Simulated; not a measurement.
# Al2Te4Ag2, r2SCAN: a self-consistent calculation at fixed positions

Program: an electronic-structure code (development build), plane waves with its own PAW datasets. The cell is a known structure type with other elements put in, at an estimated volume. It was generated, and needn't be a real material.

## Input

Lengths are in Å, energies in eV and positions fractional. Keys for the starting density, mixing and convergence are left out.

```yaml
crystal:
  lattice:
    - [0.0, 6.285329, 0.0]
    - [6.285329, 0.0, 0.0]
    - [3.142664, 3.142664, -6.138915]
  atoms:
    - { symbol: Al, position: [0.5, 0.5, 0.0] }
    - { symbol: Al, position: [0.25, 0.75, 0.5] }
    - { symbol: Te, position: [0.375, 0.3868, 0.75] }
    - { symbol: Te, position: [0.6132, 0.125, 0.25] }
    - { symbol: Te, position: [0.875, 0.8632, 0.75] }
    - { symbol: Te, position: [0.1368, 0.625, 0.25] }
    - { symbol: Ag, position: [0.0, 0.0, 0.0] }
    - { symbol: Ag, position: [0.75, 0.25, 0.5] }
kpoints:
  mp_grid: { grid: [3, 3, 3], shift: [0.0, 0.0, 0.5] }
magnetization:
  spin_polarized: false
scf:
  occupations: { method: fermi_dirac }
  lower_state_search: "off"
hamiltonian:
  pseudopotentials: { kind: paw }
  xc: r2scan
basis:
  ecutwfc: 500
```

## Result

- Free energy: -44271.4434 eV per cell, -5533.9304 eV per atom (its zero depends on the PAW datasets)
- Energy extrapolated to zero smearing: -44271.4434 eV per cell
- Valence electrons: 108
- k-points at the start of the run: 6
- Spin: not polarised

Electrons near each atom are the smooth valence density's integral over a sphere (radii in Å: Al 1.40, Te 1.40, Ag 1.40). The spheres may overlap, only waves up to 11 Å⁻¹ are summed, and the values aren't ionic charges.

| Atom | Electrons |
|---|---|
| Al 1 | 1.98 |
| Al 2 | 1.98 |
| Te 3 | 14.23 |
| Te 4 | 14.23 |
| Te 5 | 14.23 |
| Te 6 | 14.23 |
| Ag 7 | 18.11 |
| Ag 8 | 18.11 |

Long-wave Fourier components of the smooth valence density, as its integral over the cell times exp(-iG·r), in electrons:

| h k l | d, Å | Re | Im |
|---|---|---|---|
| 0 1 0 | 5.595 | 13.5 | -13.5 |
| 1 0 0 | 5.595 | 13.5 | 13.5 |
| 0 1 1 | 5.595 | 13.5 | 13.5 |
| 1 0 1 | 5.595 | 13.5 | -13.5 |
| 1 1 0 | 3.600 | 30.0 | 43.2 |
| 1 1 2 | 3.600 | 30.0 | -43.2 |
| 1 -1 1 | 3.600 | 30.0 | 43.2 |
| 1 -1 -1 | 3.600 | 30.0 | -43.2 |
| 0 1 -1 | 3.430 | 14.2 | 14.2 |
| 0 1 2 | 3.430 | 14.2 | -14.2 |
| 1 0 2 | 3.430 | 14.2 | 14.2 |
| 1 0 -1 | 3.430 | 14.2 | -14.2 |
| 0 2 1 | 3.143 | -11.7 | 0.00 |
| 2 0 1 | 3.143 | -11.7 | 0.00 |

This state isn't known to be the ground state.
